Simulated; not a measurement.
# Mn2Al2F10, a composed functional: a self-consistent calculation at fixed positions

Program: an electronic-structure code (development build), plane waves with its own PAW datasets. The cell is a slab in vacuum. It was generated, and needn't be a real material.

## Input

Lengths are in Å, energies in eV and positions fractional. Keys for the starting density, mixing and convergence are left out.

```yaml
crystal:
  lattice:
    - [5.214083, 0.0, 0.0]
    - [0.030535, 9.455871, 0.0]
    - [0.0, 0.0, 14.087917]
  atoms:
    - { symbol: Mn, position: [0.142433, 0.003327, 0.147704] }
    - { symbol: Mn, position: [0.173144, 0.492906, 0.153702] }
    - { symbol: Al, position: [0.664975, 0.755404, 0.083191] }
    - { symbol: Al, position: [0.62661, 0.252101, 0.227547] }
    - { symbol: F, position: [0.448719, 0.879887, 0.118685] }
    - { symbol: F, position: [0.888672, 0.37809, 0.191491] }
    - { symbol: F, position: [0.864441, 0.107394, 0.184604] }
    - { symbol: F, position: [0.44517, 0.626679, 0.100479] }
    - { symbol: F, position: [0.896312, 0.876813, 0.062778] }
    - { symbol: F, position: [0.152684, 0.372392, 0.012632] }
    - { symbol: F, position: [0.162928, 0.117957, 0.016978] }
    - { symbol: F, position: [0.885326, 0.605145, 0.039581] }
    - { symbol: F, position: [0.790949, 0.73035, 0.194345] }
    - { symbol: F, position: [0.475415, 0.248988, 0.105064] }
kpoints:
  mp_grid: { grid: [4, 2, 1], shift: [0.5, 0.0, 0.0] }
magnetization:
  spin_polarized: false
scf:
  occupations: { method: fermi_dirac }
  lower_state_search: "off"
hamiltonian:
  pseudopotentials: { kind: paw }
  xc: { exchange: { slater: 0.9, pbe: 0.1 }, correlation: vwn5 }
basis:
  ecutwfc: 420
```

## Result

- Free energy: -16688.6317 eV per cell, -1192.0451 eV per atom (its zero depends on the PAW datasets)
- Energy extrapolated to zero smearing: -16688.1692 eV per cell
- Valence electrons: 106
- k-points at the start of the run: 4
- Spin: not polarised

Electrons near each atom are the smooth valence density's integral over a sphere (radii in Å: Mn 1.40, Al 1.40, F 0.96). The spheres may overlap, only waves up to 11 Å⁻¹ are summed, and the values aren't ionic charges.

| Atom | Electrons |
|---|---|
| Mn 1 | 14.30 |
| Mn 2 | 13.91 |
| Al 3 | 5.33 |
| Al 4 | 2.39 |
| F 5 | 6.76 |
| F 6 | 6.70 |
| F 7 | 6.72 |
| F 8 | 6.75 |
| F 9 | 6.74 |
| F 10 | 6.43 |
| F 11 | 6.46 |
| F 12 | 6.63 |
| F 13 | 6.74 |
| F 14 | 6.60 |

Long-wave Fourier components of the smooth valence density, as its integral over the cell times exp(-iG·r), in electrons:

| h k l | d, Å | Re | Im |
|---|---|---|---|
| 0 0 1 | 14.088 | 70.9 | -65.6 |
| 0 1 0 | 9.456 | -0.48 | -1.07 |
| 0 1 1 | 7.851 | 0.13 | 0.21 |
| 0 1 -1 | 7.851 | -0.41 | 1.17 |
| 0 0 2 | 7.044 | 4.13 | -72.1 |
| 0 1 2 | 5.649 | 4.01 | -0.52 |
| 0 1 -2 | 5.649 | -4.93 | 3.53 |
| 1 0 0 | 5.214 | 21.6 | -11.2 |
| 1 0 1 | 4.890 | 10.8 | -24.3 |
| 1 0 -1 | 4.890 | 16.2 | -0.57 |
| 0 2 0 | 4.728 | 13.4 | -0.66 |
| 0 0 3 | 4.696 | -30.6 | -30.0 |
| 1 1 0 | 4.572 | -11.0 | -4.43 |
| 1 -1 0 | 4.560 | 13.1 | 5.15 |

This state isn't known to be the ground state.
